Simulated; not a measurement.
# GdSc3, r2SCAN: a self-consistent calculation at fixed positions

Program: an electronic-structure code (development build), plane waves with its own PAW datasets. The cell is a known structure type with other elements put in, at an estimated volume. It was generated, and needn't be a real material.

## Input

Lengths are in Å, energies in eV and positions fractional. Keys for the starting density, mixing and convergence are left out.

```yaml
crystal:
  lattice:
    - [0.0, 3.895058, 3.895058]
    - [3.895058, 0.0, 3.895058]
    - [3.895058, 3.895058, 0.0]
  atoms:
    - { symbol: Gd, position: [0.0, 0.0, 0.0] }
    - { symbol: Sc, position: [0.5, 0.5, 0.5] }
    - { symbol: Sc, position: [0.25, 0.25, 0.25] }
    - { symbol: Sc, position: [0.75, 0.75, 0.75] }
kpoints:
  mp_grid: { grid: [4, 4, 4], shift: [0.0, 0.0, 0.0] }
magnetization:
  spin_polarized: false
scf:
  occupations: { method: fermi_dirac }
hamiltonian:
  pseudopotentials: { kind: paw }
  xc: r2scan
basis:
  ecutwfc: 500
```

## Result

- Free energy: -15759.5301 eV per cell, -3939.8825 eV per atom (its zero depends on the PAW datasets)
- Energy extrapolated to zero smearing: -15759.3832 eV per cell
- Valence electrons: 51
- k-points at the start of the run: 36 (the crystal's symmetry wasn't imposed)
- Spin: not polarised

Electrons near each atom are the smooth valence density's integral over a sphere (radii in Å: Gd 1.40, Sc 1.40). The spheres may overlap, only waves up to 11 Å⁻¹ are summed, and the values aren't ionic charges.

| Atom | Electrons |
|---|---|
| Gd 1 | 15.83 |
| Sc 2 | 9.29 |
| Sc 3 | 9.31 |
| Sc 4 | 9.31 |

Long-wave Fourier components of the smooth valence density, as its integral over the cell times exp(-iG·r), in electrons:

| h k l | d, Å | Re | Im |
|---|---|---|---|
| 0 0 1 | 4.498 | 5.45 | 0.00 |
| 0 1 0 | 4.498 | 5.46 | 0.00 |
| 1 0 0 | 4.498 | 5.46 | 0.00 |
| 1 1 1 | 4.498 | 5.45 | 0.00 |
| 0 1 1 | 3.895 | 5.09 | 0.00 |
| 1 0 1 | 3.895 | 5.10 | 0.00 |
| 1 1 0 | 3.895 | 5.11 | 0.00 |
| 0 1 -1 | 2.754 | 26.9 | 0.00 |
| 1 0 -1 | 2.754 | 26.9 | 0.00 |
| 1 1 2 | 2.754 | 26.9 | 0.00 |
| 1 2 1 | 2.754 | 26.9 | 0.00 |
| 1 -1 0 | 2.754 | 27.0 | 0.00 |
| 2 1 1 | 2.754 | 26.9 | 0.00 |
| 0 1 2 | 2.349 | 3.36 | 0.00 |

This state isn't known to be the ground state.
